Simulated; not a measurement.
# Pa, PBE: a self-consistent calculation at fixed positions

Program: an electronic-structure code (development build), plane waves with its own PAW datasets. The cell matches entry 2310022 of the Crystallography Open Database, at 1.042 times its volume per atom.

## Input

Lengths are in Å, energies in eV and positions fractional. Keys for the starting density, mixing and convergence are left out.

```yaml
crystal:
  lattice:
    - [-1.989461, 1.989461, 1.641242]
    - [1.989461, -1.989461, 1.641242]
    - [1.989461, 1.989461, -1.641242]
  atoms:
    - { symbol: Pa, position: [0.0, 0.0, 0.0] }
kpoints:
  mp_grid: { grid: [7, 7, 6], shift: [0.0, 0.0, 0.5] }
magnetization:
  spin_polarized: false
scf:
  occupations: { method: fermi_dirac, width: 0.0211 }
  lower_state_search: "off"
hamiltonian:
  pseudopotentials: { kind: paw }
  xc: pbe
basis:
  ecutwfc: 420
```

## Result

- Free energy: -13647.7637 eV per cell, -13647.7637 eV per atom (its zero depends on the PAW datasets)
- Energy extrapolated to zero smearing: -13647.7604 eV per cell
- Valence electrons: 13
- k-points at the start of the run: 84
- Spin: not polarised

Electrons near each atom are the smooth valence density's integral over a sphere (radii in Å: Pa 1.40). The spheres may overlap, only waves up to 11 Å⁻¹ are summed, and the values aren't ionic charges.

| Atom | Electrons |
|---|---|
| Pa 1 | 9.95 |

Long-wave Fourier components of the smooth valence density, as its integral over the cell times exp(-iG·r), in electrons:

| h k l | d, Å | Re | Im |
|---|---|---|---|
| 0 0 1 | 2.813 | 4.09 | 0.00 |
| 1 -1 0 | 2.813 | 4.10 | 0.00 |
| 0 1 0 | 2.532 | 3.22 | 0.00 |
| 0 1 -1 | 2.532 | 3.22 | 0.00 |
| 1 0 0 | 2.532 | 3.22 | 0.00 |
| 1 0 -1 | 2.532 | 3.22 | 0.00 |
| 1 -1 1 | 1.990 | 1.56 | 0.00 |
| 1 -1 -1 | 1.990 | 1.56 | 0.00 |
| 1 1 -1 | 1.641 | 0.63 | 0.00 |
| 0 1 1 | 1.564 | 0.40 | 0.00 |
| 0 1 -2 | 1.564 | 0.41 | 0.00 |
| 1 0 1 | 1.564 | 0.40 | 0.00 |
| 1 0 -2 | 1.564 | 0.41 | 0.00 |
| 1 -2 1 | 1.564 | 0.40 | 0.00 |

This state isn't known to be the ground state.
